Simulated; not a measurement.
# Au2Sc2As4, PBE: a self-consistent calculation at fixed positions

Program: an electronic-structure code (development build), plane waves with its own PAW datasets. The cell is a known structure type with other elements put in, then strained and with its atoms displaced. It was generated, and needn't be a real material.

## Input

Lengths are in Å, energies in eV and positions fractional. Keys for the starting density, mixing and convergence are left out.

```yaml
crystal:
  lattice:
    - [1.892214, 3.295697, -0.000279]
    - [-1.899801, 3.300077, 0.003917]
    - [-0.015995, 0.008008, 14.466782]
  atoms:
    - { symbol: Au, position: [0.318695, 0.332563, 0.248116] }
    - { symbol: Au, position: [0.659318, 0.666778, 0.750464] }
    - { symbol: Sc, position: [0.013104, 0.002315, 4.4e-05] }
    - { symbol: Sc, position: [0.000229, 0.999086, 0.50097] }
    - { symbol: As, position: [0.34546, 0.31835, 0.079282] }
    - { symbol: As, position: [0.658734, 0.672182, 0.579773] }
    - { symbol: As, position: [0.335196, 0.332288, 0.416243] }
    - { symbol: As, position: [0.660188, 0.660563, 0.918079] }
kpoints:
  mp_grid: { grid: [6, 6, 2], shift: [0.5, 0.0, 0.0] }
magnetization:
  spin_polarized: false
scf:
  occupations: { method: fermi_dirac }
  lower_state_search: "off"
hamiltonian:
  pseudopotentials: { kind: paw }
  xc: pbe
basis:
  ecutwfc: 420
```

## Result

- Free energy: -49994.1447 eV per cell, -6249.2681 eV per atom (its zero depends on the PAW datasets)
- Energy extrapolated to zero smearing: -49994.0503 eV per cell
- Valence electrons: 120
- k-points at the start of the run: 36
- Spin: not polarised

Electrons near each atom are the smooth valence density's integral over a sphere (radii in Å: Au 1.40, Sc 1.40, As 1.40). The spheres may overlap, only waves up to 11 Å⁻¹ are summed, and the values aren't ionic charges.

| Atom | Electrons |
|---|---|
| Au 1 | 17.79 |
| Au 2 | 17.78 |
| Sc 3 | 10.19 |
| Sc 4 | 10.16 |
| As 5 | 14.34 |
| As 6 | 14.33 |
| As 7 | 14.28 |
| As 8 | 14.33 |

Long-wave Fourier components of the smooth valence density, as its integral over the cell times exp(-iG·r), in electrons:

| h k l | d, Å | Re | Im |
|---|---|---|---|
| 0 0 1 | 14.467 | 0.38 | -0.04 |
| 0 0 2 | 7.233 | 13.7 | 0.16 |
| 0 0 3 | 4.822 | -0.13 | 0.15 |
| 0 0 4 | 3.617 | 21.6 | -0.57 |
| 1 1 0 | 3.298 | -20.1 | -2.14 |
| 0 1 0 | 3.291 | -19.3 | -0.62 |
| 1 0 0 | 3.284 | -21.3 | -1.41 |
| 1 1 1 | 3.216 | 39.1 | 1.25 |
| 1 1 -1 | 3.215 | -38.8 | -2.85 |
| 0 1 1 | 3.211 | -39.3 | -1.58 |
| 0 1 -1 | 3.207 | 39.3 | -0.71 |
| 1 0 -1 | 3.204 | 38.2 | 0.96 |
| 1 0 1 | 3.202 | -39.3 | -1.91 |
| 1 1 2 | 3.002 | 15.0 | 0.36 |

This state isn't known to be the ground state.
